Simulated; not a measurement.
# Zr2Pd, HSE06 with spin-orbit coupling: a self-consistent calculation at fixed positions

Program: an electronic-structure code (development build), plane waves with its own PAW datasets. The cell is a known structure type with other elements put in, at an estimated volume. It was generated, and needn't be a real material.

## Input

Lengths are in Å, energies in eV and positions fractional. Keys for the starting density, mixing and convergence are left out.

```yaml
crystal:
  lattice:
    - [0.0, 3.040932, 0.0]
    - [3.040932, 0.0, 0.0]
    - [1.520466, 1.520466, -5.461659]
  atoms:
    - { symbol: Zr, position: [0.34, 0.34, 0.32] }
    - { symbol: Zr, position: [0.66, 0.66, 0.68] }
    - { symbol: Pd, position: [0.0, 0.0, 0.0] }
kpoints:
  mp_grid: { grid: [4, 4, 2], shift: [0, 0, 0] }
magnetization:
  noncollinear: true
  spin_orbit: true
scf:
  occupations: { method: fermi_dirac, width: 0.0194 }
hamiltonian:
  pseudopotentials: { kind: paw_fr }
  xc: hse06
basis:
  ecutwfc: 420
```

## Result

The hybrid ran on the mesh above. Its free energy and density were then corrected to a 6×6×4 mesh, by adding the change that a PBE run showed between the two meshes.

- Free energy: -15345.2777 eV per cell, -5115.0926 eV per atom (its zero depends on the PAW datasets)
- Valence electrons: 42
- k-points at the start of the run: 14
- Spin: spinor wavefunctions, with every site's spin moment under 0.01 μB

Electrons near each atom are the smooth valence density's integral over a sphere (radii in Å: Zr 1.40, Pd 1.40). The spheres may overlap, only waves up to 11 Å⁻¹ are summed, and the values aren't ionic charges.

| Atom | Electrons |
|---|---|
| Zr 1 | 10.37 |
| Zr 2 | 10.37 |
| Pd 3 | 17.70 |

Long-wave Fourier components of the smooth valence density, as its integral over the cell times exp(-iG·r), in electrons:

| h k l | d, Å | Re | Im |
|---|---|---|---|
| 0 0 1 | 5.462 | 7.52 | 0.00 |
| 0 1 0 | 2.929 | 5.31 | 0.00 |
| 0 1 1 | 2.929 | 5.31 | 0.00 |
| 1 0 0 | 2.929 | 5.31 | 0.00 |
| 1 0 1 | 2.929 | 5.31 | 0.00 |
| 0 0 2 | 2.731 | 4.19 | 0.00 |
| 0 1 2 | 2.334 | 17.3 | 0.00 |
| 0 1 -1 | 2.334 | 17.3 | 0.00 |
| 1 0 2 | 2.334 | 17.3 | 0.00 |
| 1 0 -1 | 2.334 | 17.3 | 0.00 |
| 1 1 1 | 2.150 | 15.4 | 0.00 |
| 1 -1 0 | 2.150 | 15.4 | 0.00 |
| 1 1 0 | 2.001 | 4.77 | 0.00 |
| 1 1 2 | 2.001 | 4.77 | 0.00 |

This state isn't known to be the ground state.
